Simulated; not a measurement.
# Co2Cu4O6, PBE +U: a self-consistent calculation at fixed positions

Program: an electronic-structure code (development build), plane waves with its own PAW datasets. The cell is strained, with displaced atoms. It was generated, and needn't be a real material.

## Input

Lengths are in Å, energies in eV and positions fractional. Keys for the starting density, mixing and convergence are left out.

```yaml
crystal:
  lattice:
    - [9.657623, 0.06572, -0.022875]
    - [0.027802, 4.054189, 0.026082]
    - [-0.007775, 0.020957, 3.24777]
  atoms:
    - { symbol: Co, position: [0.243537, 0.248031, 0.335504] }
    - { symbol: Co, position: [0.750636, 0.744566, 0.647545] }
    - { symbol: Cu, position: [0.084631, 0.760458, 0.795872] }
    - { symbol: Cu, position: [0.422032, 0.742164, 0.796597] }
    - { symbol: Cu, position: [0.583876, 0.24419, 0.20116] }
    - { symbol: Cu, position: [0.913688, 0.265939, 0.192038] }
    - { symbol: O, position: [0.244473, 0.761131, 0.442447] }
    - { symbol: O, position: [0.747466, 0.264023, 0.555391] }
    - { symbol: O, position: [0.092732, 0.260442, 0.889879] }
    - { symbol: O, position: [0.410043, 0.262988, 0.868099] }
    - { symbol: O, position: [0.578244, 0.747597, 0.142221] }
    - { symbol: O, position: [0.908705, 0.745079, 0.145348] }
kpoints:
  mp_grid: { grid: [2, 5, 6], shift: [0.5, 0.5, 0.0] }
magnetization:
  spin_polarized: true
scf:
  occupations: { method: fermi_dirac, width: 0.0126 }
hamiltonian:
  pseudopotentials: { kind: paw }
  xc: pbe
  hubbard:
    projectors: all-electron-ortho-atomic
    sites: [{ species: Cu, l: d, u_eff: 6.82 }]
basis:
  ecutwfc: 420
```

## Result

- Free energy: -40143.6184 eV per cell, -3345.3015 eV per atom (its zero depends on the PAW datasets)
- Energy extrapolated to zero smearing: -40143.6168 eV per cell
- Valence electrons: 146
- k-points at the start of the run: 30
- Spin: collinear
- Total spin moment of the cell: about 3.0 μB

Electrons near each atom are the smooth valence density's integral over a sphere (radii in Å: Co 1.39, Cu 1.40, O 0.95). The spheres may overlap, only waves up to 11 Å⁻¹ are summed, and the values aren't ionic charges. The spin moments are the program's own, from other spheres that don't overlap.

| Atom | Electrons | Spin moment, μB |
|---|---|---|
| Co 1 | 16.35 | 2.47 |
| Co 2 | 16.26 | 2.44 |
| Cu 3 | 18.77 | -0.50 |
| Cu 4 | 18.88 | -0.57 |
| Cu 5 | 18.83 | -0.53 |
| Cu 6 | 18.84 | -0.41 |
| O 7 | 5.65 | 0.03 |
| O 8 | 5.66 | 0.03 |
| O 9 | 5.63 | -0.06 |
| O 10 | 5.62 | -0.10 |
| O 11 | 5.65 | -0.10 |
| O 12 | 5.62 | -0.05 |

Long-wave Fourier components of the smooth valence density, as the integral over the cell of the density times exp(-iG·r), in electrons:

| h k l | d, Å | Re | Im |
|---|---|---|---|
| 1 0 0 | 9.657 | 0.03 | 0.37 |
| 2 0 0 | 4.828 | 3.22 | -1.73 |
| 0 1 0 | 4.054 | -2.16 | 0.02 |
| 1 1 0 | 3.756 | 3.33 | -2.42 |
| 1 -1 0 | 3.720 | -3.81 | -1.26 |
| 0 0 1 | 3.248 | 7.87 | -1.37 |
| 3 0 0 | 3.219 | -5.92 | 0.04 |
| 2 1 0 | 3.126 | -0.91 | -1.56 |
| 2 -1 0 | 3.084 | 0.17 | -5.17 |
| 1 0 -1 | 3.083 | -10.5 | -0.32 |
| 1 0 1 | 3.074 | 11.0 | -1.76 |
| 2 0 -1 | 2.701 | 34.4 | 0.04 |
| 2 0 1 | 2.689 | 33.6 | 2.33 |
| 0 1 1 | 2.551 | -55.9 | -2.86 |

This state isn't known to be the ground state.
